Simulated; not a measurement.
# Cl9Mn3Cs3, PBE: a self-consistent calculation at fixed positions

Program: an electronic-structure code (development build), plane waves with its own PAW datasets. The cell is a slab in vacuum. It was generated, and needn't be a real material.

## Input

Lengths are in Å, energies in eV and positions fractional. Keys for the starting density, mixing and convergence are left out.

```yaml
crystal:
  lattice:
    - [7.464398, 0.0, 0.0]
    - [3.656882, -6.05469, 0.0]
    - [0.0, 0.0, 19.939972]
  atoms:
    - { symbol: Cl, position: [0.882591, 0.869681, 0.198598] }
    - { symbol: Cl, position: [0.860363, 0.340179, 0.20132] }
    - { symbol: Cl, position: [0.360988, 0.877005, 0.199021] }
    - { symbol: Cl, position: [0.185931, 0.184981, 0.044252] }
    - { symbol: Cl, position: [0.18645, 0.714494, 0.043108] }
    - { symbol: Cl, position: [0.716043, 0.173121, 0.049479] }
    - { symbol: Mn, position: [0.036748, 0.024936, 0.122378] }
    - { symbol: Mn, position: [0.700857, 0.708425, 0.438019] }
    - { symbol: Cs, position: [0.701183, 0.704718, 0.039467] }
    - { symbol: Cl, position: [0.546553, 0.544192, 0.354115] }
    - { symbol: Cl, position: [0.560058, 0.00124, 0.351015] }
    - { symbol: Cl, position: [0.010483, 0.551699, 0.354399] }
    - { symbol: Cs, position: [0.373904, 0.359822, 0.193867] }
    - { symbol: Mn, position: [0.714938, 0.709363, 0.267653] }
    - { symbol: Cs, position: [0.033869, 0.026502, 0.362729] }
kpoints:
  mp_grid: { grid: [3, 3, 1], shift: [0.5, 0.0, 0.0] }
magnetization:
  spin_polarized: false
scf:
  occupations: { method: fermi_dirac }
  lower_state_search: "off"
hamiltonian:
  pseudopotentials: { kind: paw }
  xc: pbe
basis:
  ecutwfc: 420
```

## Result

- Free energy: -38434.3035 eV per cell, -2562.2869 eV per atom (its zero depends on the PAW datasets)
- Energy extrapolated to zero smearing: -38433.8041 eV per cell
- Valence electrons: 135
- k-points at the start of the run: 5
- Spin: not polarised

Electrons near each atom are the smooth valence density's integral over a sphere (radii in Å: Cl 1.28, Mn 1.40, Cs 1.40). The spheres may overlap, only waves up to 11 Å⁻¹ are summed, and the values aren't ionic charges.

| Atom | Electrons |
|---|---|
| Cl 1 | 6.21 |
| Cl 2 | 6.19 |
| Cl 3 | 6.18 |
| Cl 4 | 6.14 |
| Cl 5 | 6.13 |
| Cl 6 | 6.14 |
| Mn 7 | 14.03 |
| Mn 8 | 13.90 |
| Cs 9 | 6.68 |
| Cl 10 | 6.15 |
| Cl 11 | 6.19 |
| Cl 12 | 6.17 |
| Cs 13 | 6.68 |
| Mn 14 | 13.97 |
| Cs 15 | 6.68 |

Long-wave Fourier components of the smooth valence density, as its integral over the cell times exp(-iG·r), in electrons:

| h k l | d, Å | Re | Im |
|---|---|---|---|
| 0 0 1 | 19.940 | 15.2 | -89.8 |
| 0 0 2 | 9.970 | -8.32 | -5.52 |
| 0 0 3 | 6.647 | 9.49 | -24.9 |
| 1 0 0 | 6.389 | 8.38 | 25.5 |
| 1 1 0 | 6.319 | -9.13 | -19.4 |
| 1 0 1 | 6.085 | 30.9 | -21.4 |
| 1 0 -1 | 6.085 | -3.67 | -10.7 |
| 0 1 0 | 6.055 | 10.3 | 25.8 |
| 1 1 1 | 6.024 | 8.23 | 10.3 |
| 1 1 -1 | 6.024 | 33.0 | -1.50 |
| 0 1 1 | 5.793 | 31.1 | -22.1 |
| 0 1 -1 | 5.793 | -2.28 | -8.79 |
| 1 0 2 | 5.380 | -14.5 | -19.0 |
| 1 0 -2 | 5.380 | 18.6 | 11.7 |

This state isn't known to be the ground state.
